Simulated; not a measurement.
# CsCdCl3, RPBE: a self-consistent calculation at fixed positions

Program: an electronic-structure code (development build), plane waves with its own PAW datasets. The cell matches entry 1010123 of the Crystallography Open Database, at 1.039 times its volume per atom.

## Input

Lengths are in Å, energies in eV and positions fractional. Keys for the starting density, mixing and convergence are left out.

```yaml
crystal:
  lattice:
    - [5.26727617, 0.0, 0.0]
    - [0.0, 5.26727617, 0.0]
    - [0.0, 0.0, 5.26727617]
  atoms:
    - { symbol: Cs, position: [0.0, 0.0, 0.0] }
    - { symbol: Cd, position: [0.5, 0.5, 0.5] }
    - { symbol: Cl, position: [0.0, 0.5, 0.5] }
    - { symbol: Cl, position: [0.5, 0.0, 0.5] }
    - { symbol: Cl, position: [0.5, 0.5, 0.0] }
kpoints:
  mp_grid: { grid: [4, 4, 4], shift: [0.5, 0.5, 0.5] }
magnetization:
  spin_polarized: false
scf:
  occupations: { method: fermi_dirac, width: 0.0551 }
  lower_state_search: "off"
hamiltonian:
  pseudopotentials: { kind: paw }
  xc: rpbe
basis:
  ecutwfc: 420
```

## Result

- Free energy: -17200.1566 eV per cell, -3440.0313 eV per atom (its zero depends on the PAW datasets)
- Energy extrapolated to zero smearing: -17200.1566 eV per cell
- Valence electrons: 50
- k-points at the start of the run: 4
- Spin: not polarised

Electrons near each atom are the smooth valence density's integral over a sphere (radii in Å: Cs 1.40, Cd 1.40, Cl 1.28). The spheres may overlap, only waves up to 11 Å⁻¹ are summed, and the values aren't ionic charges.

| Atom | Electrons |
|---|---|
| Cs 1 | 6.70 |
| Cd 2 | 18.56 |
| Cl 3 | 6.25 |
| Cl 4 | 6.25 |
| Cl 5 | 6.25 |

Long-wave Fourier components of the smooth valence density, as its integral over the cell times exp(-iG·r), in electrons:

| h k l | d, Å | Re | Im |
|---|---|---|---|
| 0 0 1 | 5.267 | -16.8 | 0.00 |
| 0 1 0 | 5.267 | -16.8 | 0.00 |
| 1 0 0 | 5.267 | -16.8 | 0.00 |
| 0 1 1 | 3.724 | 14.8 | 0.00 |
| 0 1 -1 | 3.724 | 14.8 | 0.00 |
| 1 0 1 | 3.724 | 14.8 | 0.00 |
| 1 0 -1 | 3.724 | 14.8 | 0.00 |
| 1 1 0 | 3.724 | 14.8 | 0.00 |
| 1 -1 0 | 3.724 | 14.8 | 0.00 |
| 1 1 1 | 3.041 | 0.39 | 0.00 |
| 1 1 -1 | 3.041 | 0.39 | 0.00 |
| 1 -1 1 | 3.041 | 0.39 | 0.00 |
| 1 -1 -1 | 3.041 | 0.39 | 0.00 |
| 0 0 2 | 2.634 | 23.0 | 0.00 |

This state isn't known to be the ground state.
